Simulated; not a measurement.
# O2S6K6F2, a composed functional: a self-consistent calculation at fixed positions

Program: an electronic-structure code (development build), plane waves with its own PAW datasets. The cell is a known structure type with other elements put in, at an estimated volume. It was generated, and needn't be a real material.

## Input

Lengths are in Å, energies in eV and positions fractional. Keys for the starting density, mixing and convergence are left out.

```yaml
crystal:
  lattice:
    - [5.150995, 6.253607, 0.0]
    - [5.150995, -6.253607, 0.0]
    - [0.0, 0.0, -6.426002]
  atoms:
    - { symbol: O, position: [0.803, 0.197, 0.3886] }
    - { symbol: O, position: [0.197, 0.803, 0.8886] }
    - { symbol: S, position: [0.6191, 0.3809, 0.7279] }
    - { symbol: S, position: [0.3809, 0.6191, 0.2279] }
    - { symbol: K, position: [0.315, 0.0834, 0.7505] }
    - { symbol: K, position: [0.685, 0.9166, 0.2505] }
    - { symbol: K, position: [0.9166, 0.685, 0.7505] }
    - { symbol: K, position: [0.0834, 0.315, 0.2505] }
    - { symbol: S, position: [0.6894, 0.9548, 0.7747] }
    - { symbol: S, position: [0.3106, 0.0452, 0.2747] }
    - { symbol: S, position: [0.0452, 0.3106, 0.7747] }
    - { symbol: S, position: [0.9548, 0.6894, 0.2747] }
    - { symbol: F, position: [0.794, 0.206, 0.645] }
    - { symbol: F, position: [0.206, 0.794, 0.145] }
    - { symbol: K, position: [0.3684, 0.6316, 0.7062] }
    - { symbol: K, position: [0.6316, 0.3684, 0.2062] }
kpoints:
  mp_grid: { grid: [3, 3, 3], shift: [0.0, 0.0, 0.5] }
magnetization:
  spin_polarized: false
scf:
  occupations: { method: fermi_dirac }
  lower_state_search: "off"
hamiltonian:
  pseudopotentials: { kind: paw }
  xc: { exchange: r2scan, correlation: pbe }
basis:
  ecutwfc: 500
```

## Result

- Free energy: -17437.4448 eV per cell, -1089.8403 eV per atom (its zero depends on the PAW datasets)
- Energy extrapolated to zero smearing: -17437.3494 eV per cell
- Valence electrons: 116
- k-points at the start of the run: 8
- Spin: not polarised

Electrons near each atom are the smooth valence density's integral over a sphere (radii in Å: O 0.95, S 1.32, K 1.40, F 0.96). The spheres may overlap, only waves up to 11 Å⁻¹ are summed, and the values aren't ionic charges.

| Atom | Electrons |
|---|---|
| O 1 | 5.44 |
| O 2 | 5.44 |
| S 3 | 5.05 |
| S 4 | 5.05 |
| K 5 | 7.89 |
| K 6 | 7.89 |
| K 7 | 7.89 |
| K 8 | 7.89 |
| S 9 | 5.02 |
| S 10 | 5.02 |
| S 11 | 5.02 |
| S 12 | 5.02 |
| F 13 | 6.53 |
| F 14 | 6.53 |
| K 15 | 7.87 |
| K 16 | 7.87 |

Long-wave Fourier components of the smooth valence density, as its integral over the cell times exp(-iG·r), in electrons:

| h k l | d, Å | Re | Im |
|---|---|---|---|
| 0 1 0 | 7.952 | 2.63 | 0.00 |
| 1 0 0 | 7.952 | 2.63 | 0.00 |
| 1 -1 0 | 6.254 | -19.0 | 0.00 |
| 1 1 0 | 5.151 | 12.5 | 0.00 |
| 0 1 1 | 4.998 | -0.97 | 12.4 |
| 0 1 -1 | 4.998 | 0.97 | 12.4 |
| 1 0 1 | 4.998 | 0.97 | -12.4 |
| 1 0 -1 | 4.998 | -0.97 | -12.4 |
| 1 -1 1 | 4.482 | 4.93 | -8.93 |
| 1 -1 -1 | 4.482 | -4.93 | -8.93 |
| 0 2 0 | 3.976 | -19.4 | 0.00 |
| 2 0 0 | 3.976 | -19.4 | 0.00 |
| 1 -2 0 | 3.865 | -11.9 | 0.00 |
| 2 -1 0 | 3.865 | -11.9 | 0.00 |

This state isn't known to be the ground state.
